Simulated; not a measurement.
# YRu2Si2, PBE with spin-orbit coupling: a self-consistent calculation at fixed positions

Program: an electronic-structure code (development build), plane waves with its own PAW datasets. The cell matches entry 1538179 of the Crystallography Open Database, at 1.009 times its volume per atom.

## Input

Lengths are in Å, energies in eV and positions fractional. Keys for the starting density, mixing and convergence are left out.

```yaml
crystal:
  lattice:
    - [-2.08411371, 2.08411371, 4.78292486]
    - [2.08411371, -2.08411371, 4.78292486]
    - [2.08411371, 2.08411371, -4.78292486]
  atoms:
    - { symbol: "Y", position: [0.0, 0.0, 0.0] }
    - { symbol: Ru, position: [0.75, 0.25, 0.5], spin: 2, spin_axis: [0.37096, 0.37096, -0.85134] }
    - { symbol: Ru, position: [0.25, 0.75, 0.5], spin: 2, spin_axis: [0.37096, 0.37096, -0.85134] }
    - { symbol: Si, position: [0.375, 0.375, 0.0] }
    - { symbol: Si, position: [0.625, 0.625, 0.0] }
kpoints:
  mp_grid: { grid: [5, 5, 6], shift: [0.0, 0.0, 0.0] }
magnetization:
  noncollinear: true
  spin_orbit: true
scf:
  occupations: { method: fermi_dirac, width: 0.1081 }
hamiltonian:
  pseudopotentials: { kind: paw_fr }
  xc: pbe
basis:
  ecutwfc: 420
```

## Result

- Free energy: -16886.0394 eV per cell, -3377.2079 eV per atom (its zero depends on the PAW datasets)
- Energy extrapolated to zero smearing: -16885.9904 eV per cell
- Valence electrons: 51
- k-points at the start of the run: 48
- Spin: spinor wavefunctions, with every site's spin moment under 0.01 μB

Electrons near each atom are the smooth valence density's integral over a sphere (radii in Å: Y 1.40, Ru 1.40, Si 1.40). The spheres may overlap, only waves up to 11 Å⁻¹ are summed, and the values aren't ionic charges.

| Atom | Electrons |
|---|---|
| Y 1 | 8.85 |
| Ru 2 | 15.42 |
| Ru 3 | 15.42 |
| Si 4 | 3.96 |
| Si 5 | 3.96 |

Long-wave Fourier components of the smooth valence density, as its integral over the cell times exp(-iG·r), in electrons:

| h k l | d, Å | Re | Im |
|---|---|---|---|
| 1 1 -1 | 4.783 | -18.2 | 0.00 |
| 0 1 0 | 3.821 | 4.05 | 0.00 |
| 0 1 -1 | 3.821 | 4.05 | 0.00 |
| 1 0 0 | 3.821 | 4.05 | 0.00 |
| 1 0 -1 | 3.821 | 4.05 | 0.00 |
| 0 0 1 | 2.947 | -11.9 | 0.00 |
| 1 -1 0 | 2.947 | -11.9 | 0.00 |
| 1 2 -2 | 2.533 | 5.03 | 0.00 |
| 1 2 -1 | 2.533 | 5.03 | 0.00 |
| 2 1 -2 | 2.533 | 5.03 | 0.00 |
| 2 1 -1 | 2.533 | 5.03 | 0.00 |
| 0 2 -1 | 2.509 | 20.1 | 0.00 |
| 1 1 0 | 2.509 | 20.1 | 0.00 |
| 1 1 -2 | 2.509 | 20.1 | 0.00 |

This state isn't known to be the ground state.
